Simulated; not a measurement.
# NiO2H2Cl2, PBE +U: a self-consistent calculation at fixed positions

Program: an electronic-structure code (development build), plane waves with its own PAW datasets. The cell is a stack of two films. It was generated, and needn't be a real material.

## Input

Lengths are in Å, energies in eV and positions fractional. Keys for the starting density, mixing and convergence are left out.

```yaml
crystal:
  lattice:
    - [3.051608, 0.039789, 0.002842]
    - [0.675148, 2.872412, -0.009485]
    - [0.010029, -0.037672, 10.649127]
  atoms:
    - { symbol: Ni, position: [0.91114, 0.047131, 0.057509] }
    - { symbol: O, position: [0.719954, 0.22378, 0.25709] }
    - { symbol: O, position: [0.232414, 0.73578, 0.749556] }
    - { symbol: H, position: [0.732815, 0.726888, 0.896172] }
    - { symbol: H, position: [0.225908, 0.223795, 0.90887] }
    - { symbol: Cl, position: [0.75841, 0.205799, 0.620062] }
    - { symbol: Cl, position: [0.235596, 0.704289, 0.363151] }
kpoints:
  mp_grid: { grid: [6, 6, 2], shift: [0.5, 0.0, 0.5] }
magnetization:
  spin_polarized: false
scf:
  occupations: { method: fermi_dirac, width: 0.0341 }
hamiltonian:
  pseudopotentials: { kind: paw }
  xc: pbe
  hubbard:
    projectors: atomic
    sites: [{ species: Ni, l: d, u: 3.0, j: 0.74 }]
basis:
  ecutwfc: 420
```

## Result

- Free energy: -9150.6995 eV per cell, -1307.2428 eV per atom (its zero depends on the PAW datasets)
- Energy extrapolated to zero smearing: -9150.6824 eV per cell
- Valence electrons: 46
- k-points at the start of the run: 36
- Spin: not polarised

Electrons near each atom are the smooth valence density's integral over a sphere (radii in Å: Ni 1.38, O 0.95, H 0.66, Cl 1.28). The spheres may overlap, only waves up to 11 Å⁻¹ are summed, and the values aren't ionic charges.

| Atom | Electrons |
|---|---|
| Ni 1 | 17.02 |
| O 2 | 5.29 |
| O 3 | 5.20 |
| H 4 | 0.42 |
| H 5 | 0.44 |
| Cl 6 | 5.88 |
| Cl 7 | 5.94 |

Eigenvalues of the Hubbard occupation matrices (for one spin):

- Ni 1 3d: 0.85 0.87 0.90 0.95 0.96

Long-wave Fourier components of the smooth valence density, as its integral over the cell times exp(-iG·r), in electrons:

| h k l | d, Å | Re | Im |
|---|---|---|---|
| 0 0 1 | 10.649 | 8.54 | -5.55 |
| 0 0 2 | 5.324 | 1.43 | -8.78 |
| 0 0 3 | 3.550 | 13.3 | -10.6 |
| 1 0 0 | 2.962 | 11.6 | 7.11 |
| 0 1 0 | 2.863 | 13.0 | -3.88 |
| 1 0 1 | 2.856 | 16.4 | 3.32 |
| 1 0 -1 | 2.851 | 4.10 | 8.92 |
| 0 1 -1 | 2.770 | 16.9 | 1.00 |
| 0 1 1 | 2.760 | 6.31 | -7.42 |
| 0 0 4 | 2.662 | 3.44 | -13.8 |
| 1 0 2 | 2.592 | 17.7 | -1.41 |
| 1 0 -2 | 2.584 | -0.99 | 12.4 |
| 0 1 -2 | 2.529 | 15.7 | 5.79 |
| 0 1 2 | 2.514 | 1.89 | -12.4 |

This state isn't known to be the ground state.
